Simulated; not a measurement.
# K2NaCrF6, r2SCAN: a self-consistent calculation at fixed positions

Program: an electronic-structure code (development build), plane waves with its own PAW datasets. The cell is a known structure type with other elements put in, then strained and with its atoms displaced. It was generated, and needn't be a real material.

## Input

Lengths are in Å, energies in eV and positions fractional. Keys for the starting density, mixing and convergence are left out.

```yaml
crystal:
  lattice:
    - [-0.110526, 4.04532, 3.918369]
    - [4.074171, -0.117937, 3.92578]
    - [4.021056, 3.999616, -0.064822]
  atoms:
    - { symbol: K, position: [0.258996, 0.245918, 0.254105] }
    - { symbol: K, position: [0.742701, 0.749033, 0.754893] }
    - { symbol: Na, position: [0.507082, 0.504935, 0.493096] }
    - { symbol: Cr, position: [0.988372, 0.999321, 0.99972] }
    - { symbol: F, position: [0.790578, 0.225091, 0.216835] }
    - { symbol: F, position: [0.239427, 0.763117, 0.224885] }
    - { symbol: F, position: [0.229237, 0.769234, 0.77325] }
    - { symbol: F, position: [0.768713, 0.214679, 0.777911] }
    - { symbol: F, position: [0.2298, 0.233366, 0.751083] }
    - { symbol: F, position: [0.775484, 0.783812, 0.218144] }
kpoints:
  mp_grid: { grid: [4, 4, 4], shift: [0.0, 0.5, 0.0] }
magnetization:
  spin_polarized: false
scf:
  occupations: { method: gaussian, width: 0.1247 }
  lower_state_search: "off"
hamiltonian:
  pseudopotentials: { kind: paw }
  xc: r2scan
basis:
  ecutwfc: 500
```

## Result

- Free energy: -12825.3080 eV per cell, -1282.5308 eV per atom (its zero depends on the PAW datasets)
- Energy extrapolated to zero smearing: -12825.2151 eV per cell
- Valence electrons: 83
- k-points at the start of the run: 32
- Spin: not polarised

Electrons near each atom are the smooth valence density's integral over a sphere (radii in Å: K 1.40, Na 1.40, Cr 1.40, F 0.96). The spheres may overlap, only waves up to 11 Å⁻¹ are summed, and the values aren't ionic charges.

| Atom | Electrons |
|---|---|
| K 1 | 7.83 |
| K 2 | 7.83 |
| Na 3 | 8.59 |
| Cr 4 | 15.52 |
| F 5 | 6.79 |
| F 6 | 6.76 |
| F 7 | 6.78 |
| F 8 | 6.80 |
| F 9 | 6.78 |
| F 10 | 6.85 |

Long-wave Fourier components of the smooth valence density, as its integral over the cell times exp(-iG·r), in electrons:

| h k l | d, Å | Re | Im |
|---|---|---|---|
| 0 1 0 | 4.736 | 9.63 | 0.34 |
| 1 0 0 | 4.724 | 8.50 | 0.85 |
| 0 0 1 | 4.659 | 9.45 | -0.09 |
| 1 1 1 | 4.559 | 9.58 | 1.14 |
| 0 1 1 | 4.100 | 18.7 | 1.03 |
| 1 0 1 | 4.079 | 18.4 | 2.26 |
| 1 1 0 | 3.954 | 18.5 | 0.97 |
| 1 -1 0 | 2.951 | 15.7 | 2.60 |
| 1 0 -1 | 2.867 | 15.5 | 2.24 |
| 0 1 -1 | 2.865 | 15.4 | 0.58 |
| 1 1 2 | 2.835 | 15.0 | 1.21 |
| 1 2 1 | 2.825 | 15.2 | 1.67 |
| 2 1 1 | 2.813 | 14.8 | -0.36 |
| 1 -1 -1 | 2.496 | -0.62 | 1.33 |

This state isn't known to be the ground state.
